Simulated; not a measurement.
# H4Yb2, r2SCAN: a self-consistent calculation at fixed positions

Program: an electronic-structure code (development build), plane waves with its own PAW datasets. The cell is a known structure type with other elements put in, at an estimated volume. It was generated, and needn't be a real material.

## Input

Lengths are in Å, energies in eV and positions fractional. Keys for the starting density, mixing and convergence are left out.

```yaml
crystal:
  lattice:
    - [-1.923586, 3.038627, 3.298501]
    - [3.847171, 0.0, 0.0]
    - [1.923586, 3.038627, -3.298501]
  atoms:
    - { symbol: H, position: [0.2073, 0.1663, 0.8747] }
    - { symbol: H, position: [0.6253, 0.1663, 0.2927] }
    - { symbol: H, position: [0.7927, 0.8337, 0.1253] }
    - { symbol: H, position: [0.3747, 0.8337, 0.7073] }
    - { symbol: Yb, position: [0.7781, 0.5281, 0.7219] }
    - { symbol: Yb, position: [0.2219, 0.4719, 0.2781] }
kpoints:
  mp_grid: { grid: [4, 5, 4], shift: [0.0, 0.0, 0.0] }
magnetization:
  spin_polarized: false
scf:
  occupations: { method: fermi_dirac, width: 0.0842 }
  lower_state_search: standard
hamiltonian:
  pseudopotentials: { kind: paw }
  xc: r2scan
basis:
  ecutwfc: 500
```

## Result

- Free energy: -27675.7150 eV per cell, -4612.6192 eV per atom (its zero depends on the PAW datasets)
- Energy extrapolated to zero smearing: -27675.6805 eV per cell
- Valence electrons: 52
- k-points at the start of the run: 27
- Spin: not polarised

Electrons near each atom are the smooth valence density's integral over a sphere (radii in Å: H 0.66, Yb 1.40). The spheres may overlap, only waves up to 11 Å⁻¹ are summed, and the values aren't ionic charges.

| Atom | Electrons |
|---|---|
| H 1 | 0.59 |
| H 2 | 0.59 |
| H 3 | 0.59 |
| H 4 | 0.59 |
| Yb 5 | 22.01 |
| Yb 6 | 22.01 |

Long-wave Fourier components of the smooth valence density, as the integral over the cell of the density times exp(-iG·r), in electrons:

| h k l | d, Å | Re | Im |
|---|---|---|---|
| 1 0 0 | 4.470 | 6.12 | 0.00 |
| 0 0 1 | 4.470 | -6.12 | 0.00 |
| 0 1 0 | 3.323 | -32.6 | 0.00 |
| 1 -1 -1 | 3.323 | -32.6 | 0.00 |
| 1 0 -1 | 3.299 | 30.9 | 0.00 |
| 1 0 1 | 3.039 | -30.5 | 0.00 |
| 0 1 -1 | 2.315 | 10.0 | 0.00 |
| 1 1 0 | 2.315 | -10.0 | 0.00 |
| 2 -1 -1 | 2.315 | -10.0 | 0.00 |
| 1 -1 -2 | 2.315 | 10.0 | 0.00 |
| 0 1 2 | 2.243 | 27.4 | 0.00 |
| 1 1 1 | 2.243 | 27.4 | 0.00 |
| 1 -1 1 | 2.243 | 27.4 | 0.00 |
| 2 -1 0 | 2.243 | 27.4 | 0.00 |

This state isn't known to be the ground state.
